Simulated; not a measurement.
# O6B2Sc2, r2SCAN: a self-consistent calculation at fixed positions

Program: an electronic-structure code (development build), plane waves with its own PAW datasets. The cell is a slab in vacuum. It was generated, and needn't be a real material.

## Input

Lengths are in Å, energies in eV and positions fractional. Keys for the starting density, mixing and convergence are left out.

```yaml
crystal:
  lattice:
    - [4.901563, 0.0, 0.0]
    - [-2.462153, 4.155017, 0.0]
    - [0.0, 0.0, 13.016811]
  atoms:
    - { symbol: O, position: [0.869231, 0.869653, 0.151053] }
    - { symbol: O, position: [0.155764, 0.599072, 0.148443] }
    - { symbol: O, position: [0.417672, 0.133203, 0.156397] }
    - { symbol: O, position: [0.76218, 0.530693, 0.356566] }
    - { symbol: O, position: [0.474176, 0.833022, 0.349033] }
    - { symbol: O, position: [0.202139, 0.26501, 0.356145] }
    - { symbol: B, position: [0.11414, 0.867842, 0.143751] }
    - { symbol: B, position: [0.478828, 0.524052, 0.358059] }
    - { symbol: Sc, position: [0.812698, 0.201603, 0.25526] }
    - { symbol: Sc, position: [0.451298, 0.540263, 0.048467] }
kpoints:
  mp_grid: { grid: [4, 4, 1], shift: [0.5, 0.5, 0.0] }
magnetization:
  spin_polarized: false
scf:
  occupations: { method: fermi_dirac, width: 0.0281 }
  lower_state_search: "off"
hamiltonian:
  pseudopotentials: { kind: paw }
  xc: r2scan
basis:
  ecutwfc: 500
```

## Result

- Free energy: -8012.0665 eV per cell, -801.2067 eV per atom (its zero depends on the PAW datasets)
- Energy extrapolated to zero smearing: -8012.0511 eV per cell
- Valence electrons: 64
- k-points at the start of the run: 8
- Spin: not polarised

Electrons near each atom are the smooth valence density's integral over a sphere (radii in Å: O 0.95, B 1.15, Sc 1.40). The spheres may overlap, only waves up to 11 Å⁻¹ are summed, and the values aren't ionic charges.

| Atom | Electrons |
|---|---|
| O 1 | 6.05 |
| O 2 | 5.86 |
| O 3 | 5.85 |
| O 4 | 5.77 |
| O 5 | 5.66 |
| O 6 | 5.84 |
| B 7 | 5.96 |
| B 8 | 5.24 |
| Sc 9 | 9.56 |
| Sc 10 | 9.27 |

Long-wave Fourier components of the smooth valence density, as its integral over the cell times exp(-iG·r), in electrons:

| h k l | d, Å | Re | Im |
|---|---|---|---|
| 0 0 1 | 13.017 | 8.75 | -46.8 |
| 0 0 2 | 6.508 | -13.0 | -4.24 |
| 0 0 3 | 4.339 | 4.77 | -10.5 |
| 1 -1 0 | 4.227 | 3.54 | 5.35 |
| 1 0 0 | 4.217 | -6.00 | -0.30 |
| 0 1 0 | 4.155 | -5.69 | -0.65 |
| 1 -1 1 | 4.020 | 6.55 | 1.88 |
| 1 -1 -1 | 4.020 | 0.24 | -1.38 |
| 1 0 1 | 4.012 | 0.11 | -3.54 |
| 1 0 -1 | 4.012 | -4.32 | -5.16 |
| 0 1 1 | 3.958 | -4.65 | 4.63 |
| 0 1 -1 | 3.958 | 0.96 | 4.17 |
| 1 -1 2 | 3.545 | 6.35 | -0.19 |
| 1 -1 -2 | 3.545 | 13.1 | -0.73 |

This state isn't known to be the ground state.
